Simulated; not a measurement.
# Zr2Br2, r2SCAN: a self-consistent calculation at fixed positions

Program: an electronic-structure code (development build), plane waves with its own PAW datasets. The cell matches entry 4343762 of the Crystallography Open Database, at 0.971 times its volume per atom.

## Input

Lengths are in Å, energies in eV and positions fractional. Keys for the starting density, mixing and convergence are left out.

```yaml
crystal:
  lattice:
    - [1.7346172, 1.00148382, 9.26654288]
    - [-1.7346172, 1.00148382, 9.26654288]
    - [0.0, -2.00296765, 9.26654288]
  atoms:
    - { symbol: Zr, position: [0.2092, 0.2092, 0.2092] }
    - { symbol: Zr, position: [0.7908, 0.7908, 0.7908] }
    - { symbol: Br, position: [0.3917, 0.3917, 0.3917] }
    - { symbol: Br, position: [0.6083, 0.6083, 0.6083] }
kpoints:
  mp_grid: { grid: [6, 6, 6], shift: [0.0, 0.0, 0.0] }
magnetization:
  spin_polarized: false
scf:
  occupations: { method: fermi_dirac }
  lower_state_search: "off"
hamiltonian:
  pseudopotentials: { kind: paw }
  xc: r2scan
basis:
  ecutwfc: 500
```

## Result

- Free energy: -13980.4167 eV per cell, -3495.1042 eV per atom (its zero depends on the PAW datasets)
- Energy extrapolated to zero smearing: -13980.4055 eV per cell
- Valence electrons: 38
- k-points at the start of the run: 32
- Spin: not polarised

Electrons near each atom are the smooth valence density's integral over a sphere (radii in Å: Zr 1.40, Br 1.40). The spheres may overlap, only waves up to 11 Å⁻¹ are summed, and the values aren't ionic charges.

| Atom | Electrons |
|---|---|
| Zr 1 | 9.98 |
| Zr 2 | 9.98 |
| Br 3 | 6.25 |
| Br 4 | 6.25 |

Long-wave Fourier components of the smooth valence density, as its integral over the cell times exp(-iG·r), in electrons:

| h k l | d, Å | Re | Im |
|---|---|---|---|
| 1 1 1 | 9.267 | -9.55 | 0.00 |
| 2 2 2 | 4.633 | -5.96 | 0.00 |
| 3 3 3 | 3.089 | 2.92 | 0.00 |
| 0 0 1 | 2.987 | -1.40 | 0.00 |
| 0 1 0 | 2.987 | -1.40 | 0.00 |
| 1 0 0 | 2.987 | -1.40 | 0.00 |
| 1 1 0 | 2.937 | -8.79 | 0.00 |
| 0 1 1 | 2.937 | -8.79 | 0.00 |
| 1 0 1 | 2.937 | -8.79 | 0.00 |
| 1 1 2 | 2.758 | 0.98 | 0.00 |
| 1 2 1 | 2.758 | 0.98 | 0.00 |
| 2 1 1 | 2.758 | 0.98 | 0.00 |
| 2 2 1 | 2.643 | 13.7 | 0.00 |
| 1 2 2 | 2.643 | 13.7 | 0.00 |

This state isn't known to be the ground state.
